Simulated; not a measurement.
# K2Zn2Ge2AuSc, a composed functional: a self-consistent calculation at fixed positions

Program: an electronic-structure code (development build), plane waves with its own PAW datasets. The cell is a stack of two films. It was generated, and needn't be a real material.

## Input

Lengths are in Å, energies in eV and positions fractional. Keys for the starting density, mixing and convergence are left out.

```yaml
crystal:
  lattice:
    - [3.989619, -0.04759, 0.057079]
    - [-1.16397, 3.788883, 0.04765]
    - [0.225817, 0.272393, 15.380227]
  atoms:
    - { symbol: K, position: [0.462036, 0.266842, 0.099153] }
    - { symbol: K, position: [0.45577, 0.268697, 0.482248] }
    - { symbol: Zn, position: [0.805301, 0.944291, 0.680259] }
    - { symbol: Zn, position: [0.130837, 0.601212, 0.292606] }
    - { symbol: Ge, position: [0.787806, 0.929589, 0.289047] }
    - { symbol: Ge, position: [0.123201, 0.601814, 0.677132] }
    - { symbol: Au, position: [0.217566, 0.366105, 0.913591] }
    - { symbol: Sc, position: [0.725249, 0.86579, 0.8242] }
kpoints:
  mp_grid: { grid: [5, 5, 2], shift: [0.0, 0.5, 0.5] }
magnetization:
  spin_polarized: false
scf:
  occupations: { method: fermi_dirac }
  lower_state_search: "off"
hamiltonian:
  pseudopotentials: { kind: paw }
  xc: { exchange: { slater: 0.64, b88: 0.36 }, correlation: pbe }
basis:
  ecutwfc: 420
```

## Result

- Free energy: -32972.4384 eV per cell, -4121.5548 eV per atom (its zero depends on the PAW datasets)
- Energy extrapolated to zero smearing: -32972.3620 eV per cell
- Valence electrons: 100
- k-points at the start of the run: 25
- Spin: not polarised

Electrons near each atom are the smooth valence density's integral over a sphere (radii in Å: K 1.40, Zn 1.40, Ge 1.40, Au 1.40, Sc 1.40). The spheres may overlap, only waves up to 11 Å⁻¹ are summed, and the values aren't ionic charges.

| Atom | Electrons |
|---|---|
| K 1 | 7.83 |
| K 2 | 7.80 |
| Zn 3 | 11.75 |
| Zn 4 | 11.40 |
| Ge 5 | 12.94 |
| Ge 6 | 13.02 |
| Au 7 | 17.77 |
| Sc 8 | 9.55 |

Long-wave Fourier components of the smooth valence density, as its integral over the cell times exp(-iG·r), in electrons:

| h k l | d, Å | Re | Im |
|---|---|---|---|
| 0 0 1 | 15.368 | 1.62 | 11.4 |
| 0 0 2 | 7.684 | -23.9 | 10.6 |
| 0 0 3 | 5.123 | 19.6 | 16.7 |
| 0 0 4 | 3.842 | -3.31 | 5.99 |
| 1 0 0 | 3.798 | 10.0 | -4.43 |
| 0 1 0 | 3.773 | -3.30 | 3.25 |
| 1 0 1 | 3.720 | -2.30 | -3.25 |
| 0 1 1 | 3.694 | -8.23 | -14.1 |
| 1 0 -1 | 3.655 | -6.10 | -14.4 |
| 0 1 -1 | 3.635 | -3.17 | -9.94 |
| 1 0 2 | 3.457 | -14.9 | -14.8 |
| 0 1 2 | 3.435 | -7.22 | -31.9 |
| 1 0 -2 | 3.354 | -23.0 | -17.4 |
| 0 1 -2 | 3.341 | -12.7 | -26.0 |

This state isn't known to be the ground state.
